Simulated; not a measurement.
# O11Os4, r2SCAN: a self-consistent calculation at fixed positions

Program: an electronic-structure code (development build), plane waves with its own PAW datasets. The system is an isolated atom, molecule or cluster in a periodic box.

## Input

Lengths are in Å, energies in eV and positions fractional. Keys for the starting density, mixing and convergence are left out.

```yaml
crystal:
  lattice:
    - [14.647278, 0.0, 0.0]
    - [0.0, 15.472075, 0.0]
    - [0.0, 0.0, 15.289132]
  atoms:
    - { symbol: O, position: [0.49814462, 0.50999967, 0.489794314] }
    - { symbol: Os, position: [0.439129281, 0.432337463, 0.56385056] }
    - { symbol: O, position: [0.483881031, 0.331726183, 0.552472947] }
    - { symbol: Os, position: [0.411620357, 0.512680155, 0.406463416] }
    - { symbol: Os, position: [0.550926317, 0.560442773, 0.581393961] }
    - { symbol: Os, position: [0.591724345, 0.520472817, 0.4147369] }
    - { symbol: O, position: [0.506107162, 0.525436706, 0.335695467] }
    - { symbol: O, position: [0.645232323, 0.421076753, 0.409385248] }
    - { symbol: O, position: [0.365071275, 0.611193033, 0.412593535] }
    - { symbol: O, position: [0.646609519, 0.575280435, 0.506205289] }
    - { symbol: O, position: [0.499349381, 0.668273817, 0.582518261] }
    - { symbol: O, position: [0.350405869, 0.439109743, 0.481097131] }
    - { symbol: O, position: [0.491387441, 0.499195384, 0.651007067] }
    - { symbol: O, position: [0.649594131, 0.59175345, 0.354174781] }
    - { symbol: O, position: [0.639955069, 0.559041968, 0.664304533] }
kpoints:
  mp_grid: { grid: [1, 1, 1], shift: [0.0, 0.0, 0.0] }
magnetization:
  spin_polarized: false
scf:
  occupations: { method: fermi_dirac, width: 0.0813 }
  lower_state_search: "off"
hamiltonian:
  pseudopotentials: { kind: paw }
  xc: r2scan
basis:
  ecutwfc: 500
```

## Result

- Free energy: -51813.3836 eV per cell, -3454.2256 eV per atom (its zero depends on the PAW datasets)
- Energy extrapolated to zero smearing: -51813.2804 eV per cell
- Valence electrons: 130
- k-points at the start of the run: 1
- Spin: not polarised

Electrons near each atom are the smooth valence density's integral over a sphere (radii in Å: O 0.95, Os 1.40). The spheres may overlap, only waves up to 11 Å⁻¹ are summed, and the values aren't ionic charges.

| Atom | Electrons |
|---|---|
| O 1 | 6.46 |
| Os 2 | 16.41 |
| O 3 | 5.69 |
| Os 4 | 16.80 |
| Os 5 | 17.12 |
| Os 6 | 17.52 |
| O 7 | 6.03 |
| O 8 | 5.66 |
| O 9 | 5.74 |
| O 10 | 5.90 |
| O 11 | 5.54 |
| O 12 | 5.87 |
| O 13 | 6.04 |
| O 14 | 5.77 |
| O 15 | 5.56 |

Long-wave Fourier components of the smooth valence density, as its integral over the cell times exp(-iG·r), in electrons:

| h k l | d, Å | Re | Im |
|---|---|---|---|
| 0 1 0 | 15.472 | -114 | 10.9 |
| 0 0 1 | 15.289 | -106 | -4.96 |
| 1 0 0 | 14.647 | -107 | 8.31 |
| 0 1 1 | 10.875 | 94.3 | -0.02 |
| 0 1 -1 | 10.875 | 90.1 | -13.4 |
| 1 1 0 | 10.637 | 85.1 | -15.7 |
| 1 -1 0 | 10.637 | 101 | 0.05 |
| 1 0 1 | 10.577 | 86.5 | -3.41 |
| 1 0 -1 | 10.577 | 87.2 | -4.68 |
| 1 1 1 | 8.732 | -69.8 | 2.34 |
| 1 1 -1 | 8.732 | -68.1 | 15.3 |
| 1 -1 1 | 8.732 | -79.7 | -0.16 |
| 1 -1 -1 | 8.732 | -83.8 | -1.41 |
| 0 2 0 | 7.736 | 76.7 | -18.2 |

This state isn't known to be the ground state.
